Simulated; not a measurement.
# BaSnAg2S4, a composed functional: a self-consistent calculation at fixed positions

Program: an electronic-structure code (development build), plane waves with its own PAW datasets. The cell is strained, with displaced atoms. It was generated, and needn't be a real material.

## Input

Lengths are in Å, energies in eV and positions fractional. Keys for the starting density, mixing and convergence are left out.

```yaml
crystal:
  lattice:
    - [-3.650843, 4.20232, 3.377593]
    - [3.866855, -4.245555, 3.653411]
    - [3.44835, 4.067759, -3.428795]
  atoms:
    - { symbol: Ba, position: [0.983391, 0.973516, 0.983952] }
    - { symbol: Sn, position: [0.497166, 0.979641, 0.480047] }
    - { symbol: Ag, position: [0.196005, 0.486483, 0.726725] }
    - { symbol: Ag, position: [0.787243, 0.511037, 0.324727] }
    - { symbol: S, position: [0.584119, 0.410653, 0.517954] }
    - { symbol: S, position: [0.870513, 0.987618, 0.448733] }
    - { symbol: S, position: [0.454966, 0.97855, 0.869862] }
    - { symbol: S, position: [0.161774, 0.587017, 0.138061] }
kpoints:
  mp_grid: { grid: [2, 2, 2], shift: [0, 0, 0] }
magnetization:
  spin_polarized: false
scf:
  occupations: { method: fermi_dirac, width: 0.0648 }
hamiltonian:
  pseudopotentials: { kind: paw }
  xc:
    exchange: pbe
    correlation: pbe
    exx: { coeff: 0.131, omega: 0.21 }
basis:
  ecutwfc: 420
```

## Result

The hybrid ran on the mesh above. Its free energy and density were then corrected to a 4×4×4 mesh, by adding the change that a PBE run showed between the two meshes.

- Free energy: -30777.1290 eV per cell, -3847.1411 eV per atom (its zero depends on the PAW datasets)
- Valence electrons: 86
- k-points at the start of the run: 8
- Spin: not polarised

Electrons near each atom are the smooth valence density's integral over a sphere (radii in Å: Ba 1.40, Sn 1.40, Ag 1.40, S 1.32). The spheres may overlap, only waves up to 11 Å⁻¹ are summed, and the values aren't ionic charges.

| Atom | Electrons |
|---|---|
| Ba 1 | 7.31 |
| Sn 2 | 12.26 |
| Ag 3 | 17.96 |
| Ag 4 | 18.31 |
| S 5 | 5.64 |
| S 6 | 5.33 |
| S 7 | 5.25 |
| S 8 | 5.38 |

Long-wave Fourier components of the smooth valence density, as the integral over the cell of the density times exp(-iG·r), in electrons:

| h k l | d, Å | Re | Im |
|---|---|---|---|
| 1 -1 0 | 5.606 | -14.7 | 0.98 |
| 0 1 -1 | 5.377 | 1.18 | 1.33 |
| 0 0 1 | 5.344 | -17.3 | -0.17 |
| 1 0 0 | 5.324 | 1.74 | 1.45 |
| 0 1 0 | 5.221 | -13.8 | 3.19 |
| 1 0 -1 | 4.912 | -13.6 | -10.3 |
| 1 -1 1 | 4.131 | -17.1 | 4.19 |
| 1 -1 -1 | 3.649 | 30.2 | 5.20 |
| 1 1 -1 | 3.510 | 28.8 | 8.29 |
| 1 -2 1 | 3.308 | 34.6 | -14.6 |
| 2 -1 0 | 3.202 | 38.0 | 11.7 |
| 1 0 1 | 3.175 | 32.5 | -10.1 |
| 1 -2 0 | 3.135 | 1.45 | 6.11 |
| 0 1 -2 | 3.123 | 32.5 | -2.86 |

This state isn't known to be the ground state.
